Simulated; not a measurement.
# MnSi11C12, PBE: a self-consistent calculation at fixed positions

Program: an electronic-structure code (development build), plane waves with its own PAW datasets. The cell is a crystal's, with a point defect. It was generated, and needn't be a real material.

## Input

Lengths are in Å, energies in eV and positions fractional. Keys for the starting density, mixing and convergence are left out.

```yaml
crystal:
  lattice:
    - [0.0, 4.34104194, 4.34104194]
    - [4.34104194, 0.0, 4.34104194]
    - [6.51156291, 6.51156291, 0.0]
  atoms:
    - { symbol: Mn, position: [0.0, 0.0, 0.0], spin: 5.0 }
    - { symbol: Si, position: [0.0, 0.0, 0.333333333] }
    - { symbol: Si, position: [0.0, 0.0, 0.666666667] }
    - { symbol: Si, position: [0.0, 0.5, 0.0] }
    - { symbol: Si, position: [0.0, 0.5, 0.333333333] }
    - { symbol: Si, position: [0.0, 0.5, 0.666666667] }
    - { symbol: Si, position: [0.5, 0.0, 0.0] }
    - { symbol: Si, position: [0.5, 0.0, 0.333333333] }
    - { symbol: Si, position: [0.5, 0.0, 0.666666667] }
    - { symbol: Si, position: [0.5, 0.5, 0.0] }
    - { symbol: Si, position: [0.5, 0.5, 0.333333333] }
    - { symbol: Si, position: [0.5, 0.5, 0.666666667] }
    - { symbol: C, position: [0.125, 0.125, 0.083333333] }
    - { symbol: C, position: [0.125, 0.125, 0.416666667] }
    - { symbol: C, position: [0.125, 0.125, 0.75] }
    - { symbol: C, position: [0.125, 0.625, 0.083333333] }
    - { symbol: C, position: [0.125, 0.625, 0.416666667] }
    - { symbol: C, position: [0.125, 0.625, 0.75] }
    - { symbol: C, position: [0.625, 0.125, 0.083333333] }
    - { symbol: C, position: [0.625, 0.125, 0.416666667] }
    - { symbol: C, position: [0.625, 0.125, 0.75] }
    - { symbol: C, position: [0.625, 0.625, 0.083333333] }
    - { symbol: C, position: [0.625, 0.625, 0.416666667] }
    - { symbol: C, position: [0.625, 0.625, 0.75] }
kpoints:
  mp_grid: { grid: [4, 4, 3], shift: [0.0, 0.0, 0.0] }
magnetization:
  spin_polarized: true
scf:
  occupations: { method: fermi_dirac }
hamiltonian:
  pseudopotentials: { kind: paw }
  xc: pbe
basis:
  ecutwfc: 420
total_charge: -2
```

## Result

- Free energy: -13882.4668 eV per cell, -578.4361 eV per atom (its zero depends on the PAW datasets)
- Energy extrapolated to zero smearing: -13882.3951 eV per cell
- Valence electrons: 109
- k-points at the start of the run: 17
- Spin: collinear
- Total spin moment of the cell: about 3.9 μB

Electrons near each atom are the smooth valence density's integral over a sphere (radii in Å: Mn 1.40, Si 1.40, C 1.06). The spheres may overlap, only waves up to 11 Å⁻¹ are summed, and the values aren't ionic charges. The spin moments are the program's own, from other spheres that don't overlap.

| Atom | Electrons | Spin moment, μB |
|---|---|---|
| Mn 1 | 15.78 | 2.40 |
| Si 2 | 4.66 | 0.01 |
| Si 3 | 4.67 | 0.01 |
| Si 4 | 4.66 | 0.02 |
| Si 5 | 4.66 | 0.01 |
| Si 6 | 4.67 | 0.01 |
| Si 7 | 4.66 | 0.02 |
| Si 8 | 4.66 | 0.01 |
| Si 9 | 4.67 | 0.01 |
| Si 10 | 4.66 | 0.02 |
| Si 11 | 4.65 | 0.00 |
| Si 12 | 4.66 | 0.00 |
| C 13 | 4.29 | 0.01 |
| C 14 | 4.32 | 0.03 |
| C 15 | 4.30 | 0.01 |
| C 16 | 4.29 | 0.01 |
| C 17 | 4.31 | 0.01 |
| C 18 | 4.31 | 0.01 |
| C 19 | 4.29 | 0.01 |
| C 20 | 4.31 | 0.01 |
| C 21 | 4.31 | 0.01 |
| C 22 | 4.31 | 0.01 |
| C 23 | 4.31 | 0.00 |
| C 24 | 4.31 | 0.01 |

Long-wave Fourier components of the smooth valence density, as its integral over the cell times exp(-iG·r), in electrons:

| h k l | d, Å | Re | Im |
|---|---|---|---|
| 0 0 1 | 7.519 | 10.9 | -0.02 |
| 1 1 1 | 5.317 | 10.6 | 0.03 |
| 0 1 0 | 5.013 | 10.5 | -0.07 |
| 0 1 1 | 5.013 | 10.5 | 0.00 |
| 1 0 1 | 5.013 | 10.5 | 0.00 |
| 1 0 0 | 5.013 | 10.5 | -0.07 |
| 1 1 2 | 4.341 | 10.3 | 0.05 |
| 1 1 0 | 4.341 | 10.2 | -0.01 |
| 0 0 2 | 3.760 | 9.99 | -0.11 |
| 0 1 2 | 3.647 | 9.83 | 0.00 |
| 0 1 -1 | 3.647 | 9.90 | 0.00 |
| 1 0 2 | 3.647 | 9.83 | 0.00 |
| 1 0 -1 | 3.647 | 9.90 | 0.00 |
| 1 1 3 | 3.070 | 9.43 | -0.01 |

This state isn't known to be the ground state.
